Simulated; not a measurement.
# ZrGaNi2, PBE0: a self-consistent calculation at fixed positions

Program: an electronic-structure code (development build), plane waves with its own PAW datasets. The cell matches entry 1522464 of the Crystallography Open Database, at 0.976 times its volume per atom.

## Input

Lengths are in Å, energies in eV and positions fractional. Keys for the starting density, mixing and convergence are left out.

```yaml
crystal:
  lattice:
    - [0.0, 3.026594, 3.026594]
    - [3.026594, 0.0, 3.026594]
    - [3.026594, 3.026594, 0.0]
  atoms:
    - { symbol: Zr, position: [0.5, 0.5, 0.5], spin: 0.0 }
    - { symbol: Ga, position: [0.0, 0.0, 0.0], spin: 0.0 }
    - { symbol: Ni, position: [0.25, 0.25, 0.25], spin: 2.0 }
    - { symbol: Ni, position: [0.75, 0.75, 0.75], spin: -2.0 }
kpoints:
  mp_grid: { grid: [5, 5, 5], shift: [0, 0, 0] }
magnetization:
  spin_polarized: true
scf:
  occupations: { method: fermi_dirac }
hamiltonian:
  pseudopotentials: { kind: paw }
  xc: pbe0
basis:
  ecutwfc: 420
```

## Result

- Free energy: -19647.2976 eV per cell, -4911.8244 eV per atom (its zero depends on the PAW datasets)
- Energy extrapolated to zero smearing: -19647.2945 eV per cell
- Valence electrons: 61
- k-points at the start of the run: 10
- Spin: collinear
- Total spin moment of the cell: about 1.2 μB

Electrons near each atom are the smooth valence density's integral over a sphere (radii in Å: Zr 1.40, Ga 1.40, Ni 1.38). The spheres may overlap, only waves up to 11 Å⁻¹ are summed, and the values aren't ionic charges. The spin moments are the program's own, from other spheres that don't overlap.

| Atom | Electrons | Spin moment, μB |
|---|---|---|
| Zr 1 | 10.27 | -0.03 |
| Ga 2 | 12.38 | 0.02 |
| Ni 3 | 17.91 | 0.68 |
| Ni 4 | 17.91 | 0.68 |

Long-wave Fourier components of the smooth valence density, as its integral over the cell times exp(-iG·r), in electrons:

| h k l | d, Å | Re | Im |
|---|---|---|---|
| 0 0 1 | 3.495 | 2.92 | 0.00 |
| 0 1 0 | 3.495 | 2.92 | 0.00 |
| 1 0 0 | 3.495 | 2.92 | 0.00 |
| 1 1 1 | 3.495 | 2.92 | 0.00 |
| 0 1 1 | 3.027 | -12.4 | 0.00 |
| 1 0 1 | 3.027 | -12.4 | 0.00 |
| 1 1 0 | 3.027 | -12.3 | 0.00 |
| 0 1 -1 | 2.140 | 32.9 | 0.00 |
| 1 0 -1 | 2.140 | 32.9 | 0.00 |
| 1 1 2 | 2.140 | 33.0 | 0.00 |
| 1 2 1 | 2.140 | 32.9 | 0.00 |
| 1 -1 0 | 2.140 | 33.0 | 0.00 |
| 2 1 1 | 2.140 | 32.9 | 0.00 |
| 1 1 -1 | 1.825 | 3.86 | 0.00 |

This state isn't known to be the ground state.
